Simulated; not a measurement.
# In2Nd2, PBE: a self-consistent calculation at fixed positions

Program: an electronic-structure code (development build), plane waves with its own PAW datasets. The cell is a known structure type with other elements put in, at an estimated volume. It was generated, and needn't be a real material.

## Input

Lengths are in Å, energies in eV and positions fractional. Keys for the starting density, mixing and convergence are left out.

```yaml
crystal:
  lattice:
    - [3.89086398, 0.0, 0.0]
    - [0.0, 7.78172795, 0.0]
    - [0.0, 0.0, 3.89086398]
  atoms:
    - { symbol: In, position: [0.5, 0.25, 0.5], spin: 0.0 }
    - { symbol: In, position: [0.5, 0.75, 0.5], spin: 0.0 }
    - { symbol: Nd, position: [0.0, 0.0, 0.0], spin: 3.0 }
    - { symbol: Nd, position: [0.0, 0.5, 0.0], spin: 3.0 }
kpoints:
  mp_grid: { grid: [5, 3, 5], shift: [0.0, 0.0, 0.0] }
magnetization:
  spin_polarized: true
scf:
  occupations: { method: fermi_dirac }
hamiltonian:
  pseudopotentials: { kind: paw }
  xc: pbe
basis:
  ecutwfc: 420
```

## Result

- Free energy: -25859.7168 eV per cell, -6464.9292 eV per atom (its zero depends on the PAW datasets)
- Energy extrapolated to zero smearing: -25859.5332 eV per cell
- Valence electrons: 54
- k-points at the start of the run: 38 (the crystal's symmetry wasn't imposed)
- Spin: collinear
- Total spin moment of the cell: about 7.6 μB

Electrons near each atom are the smooth valence density's integral over a sphere (radii in Å: In 1.40, Nd 1.40). The spheres may overlap, only waves up to 11 Å⁻¹ are summed, and the values aren't ionic charges. The spin moments are the program's own, from other spheres that don't overlap.

| Atom | Electrons | Spin moment, μB |
|---|---|---|
| In 1 | 11.50 | 0.04 |
| In 2 | 11.50 | 0.04 |
| Nd 3 | 11.56 | 3.51 |
| Nd 4 | 11.56 | 3.51 |

Long-wave Fourier components of the smooth valence density, as its integral over the cell times exp(-iG·r), in electrons:

| h k l | d, Å | Re | Im |
|---|---|---|---|
| 0 0 1 | 3.891 | -1.23 | 0.00 |
| 1 0 0 | 3.891 | -1.23 | 0.00 |
| 0 2 0 | 3.891 | -1.24 | 0.00 |
| 1 0 1 | 2.751 | 25.6 | 0.00 |
| 1 0 -1 | 2.751 | 25.6 | 0.00 |
| 0 2 1 | 2.751 | 25.6 | 0.00 |
| 0 2 -1 | 2.751 | 25.6 | 0.00 |
| 1 2 0 | 2.751 | 25.6 | 0.00 |
| 1 -2 0 | 2.751 | 25.6 | 0.00 |
| 1 2 1 | 2.246 | -2.40 | 0.00 |
| 1 2 -1 | 2.246 | -2.40 | 0.00 |
| 1 -2 1 | 2.246 | -2.40 | 0.00 |
| 1 -2 -1 | 2.246 | -2.40 | 0.00 |
| 0 0 2 | 1.945 | 15.2 | 0.00 |

This state isn't known to be the ground state. An open f shell has many self-consistent states, and a run often ends in a higher one.
